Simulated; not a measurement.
# Pt3YZr2Ga6, a composed functional: a self-consistent calculation at fixed positions

Program: an electronic-structure code (development build), plane waves with its own PAW datasets. The cell is a stack of two films. It was generated, and needn't be a real material.

## Input

Lengths are in Å, energies in eV and positions fractional. Keys for the starting density, mixing and convergence are left out.

```yaml
crystal:
  lattice:
    - [4.073106, 0.020994, -0.004028]
    - [0.020994, 4.073382, 0.000837]
    - [-0.012348, 0.002566, 12.420323]
  atoms:
    - { symbol: Pt, position: [0.62881, 0.8279, 0.077735] }
    - { symbol: Pt, position: [0.129195, 0.392038, 0.083938] }
    - { symbol: Pt, position: [0.158438, 0.861341, 0.249382] }
    - { symbol: "Y", position: [0.715739, 0.378833, 0.249286] }
    - { symbol: Zr, position: [0.350423, 0.191239, 0.438456] }
    - { symbol: Zr, position: [0.390213, 0.203926, 0.762928] }
    - { symbol: Ga, position: [0.871294, 0.60516, 0.436289] }
    - { symbol: Ga, position: [0.883351, 0.678678, 0.75859] }
    - { symbol: Ga, position: [0.346955, 0.65735, 0.601563] }
    - { symbol: Ga, position: [0.375685, 0.756399, 0.914095] }
    - { symbol: Ga, position: [0.921533, 0.179248, 0.604213] }
    - { symbol: Ga, position: [0.860353, 0.191158, 0.915352] }
kpoints:
  mp_grid: { grid: [5, 5, 2], shift: [0.5, 0.5, 0.0] }
magnetization:
  spin_polarized: false
scf:
  occupations: { method: gaussian, width: 0.0302 }
  lower_state_search: "off"
hamiltonian:
  pseudopotentials: { kind: paw }
  xc: { exchange: r2scan, correlation: pbesol }
basis:
  ecutwfc: 500
```

## Result

- Free energy: -72698.5470 eV per cell, -6058.2122 eV per atom (its zero depends on the PAW datasets)
- Energy extrapolated to zero smearing: -72698.5460 eV per cell
- Valence electrons: 167
- k-points at the start of the run: 26
- Spin: not polarised

Electrons near each atom are the smooth valence density's integral over a sphere (radii in Å: Pt 1.40, Y 1.40, Zr 1.40, Ga 1.40). The spheres may overlap, only waves up to 11 Å⁻¹ are summed, and the values aren't ionic charges.

| Atom | Electrons |
|---|---|
| Pt 1 | 17.16 |
| Pt 2 | 17.10 |
| Pt 3 | 17.12 |
| Y 4 | 9.24 |
| Zr 5 | 10.19 |
| Zr 6 | 10.23 |
| Ga 7 | 12.33 |
| Ga 8 | 12.18 |
| Ga 9 | 12.24 |
| Ga 10 | 12.41 |
| Ga 11 | 12.27 |
| Ga 12 | 12.25 |

Long-wave Fourier components of the smooth valence density, as its integral over the cell times exp(-iG·r), in electrons:

| h k l | d, Å | Re | Im |
|---|---|---|---|
| 0 0 1 | 12.420 | 11.5 | -1.91 |
| 0 0 2 | 6.210 | 3.41 | -10.9 |
| 0 0 3 | 4.140 | -2.77 | -1.24 |
| 0 1 0 | 4.073 | -5.33 | 9.74 |
| 1 0 0 | 4.073 | 12.6 | -4.35 |
| 1 0 -1 | 3.872 | -1.28 | 6.41 |
| 0 1 1 | 3.871 | 10.8 | 4.83 |
| 0 1 -1 | 3.870 | 1.37 | 4.85 |
| 1 0 1 | 3.868 | -10.1 | -1.36 |
| 1 0 -2 | 3.409 | -0.42 | 4.91 |
| 0 1 2 | 3.407 | -3.70 | -1.24 |
| 0 1 -2 | 3.405 | -5.96 | -9.31 |
| 1 0 2 | 3.403 | -11.1 | 0.91 |
| 0 0 4 | 3.105 | -4.31 | -2.67 |

This state isn't known to be the ground state.
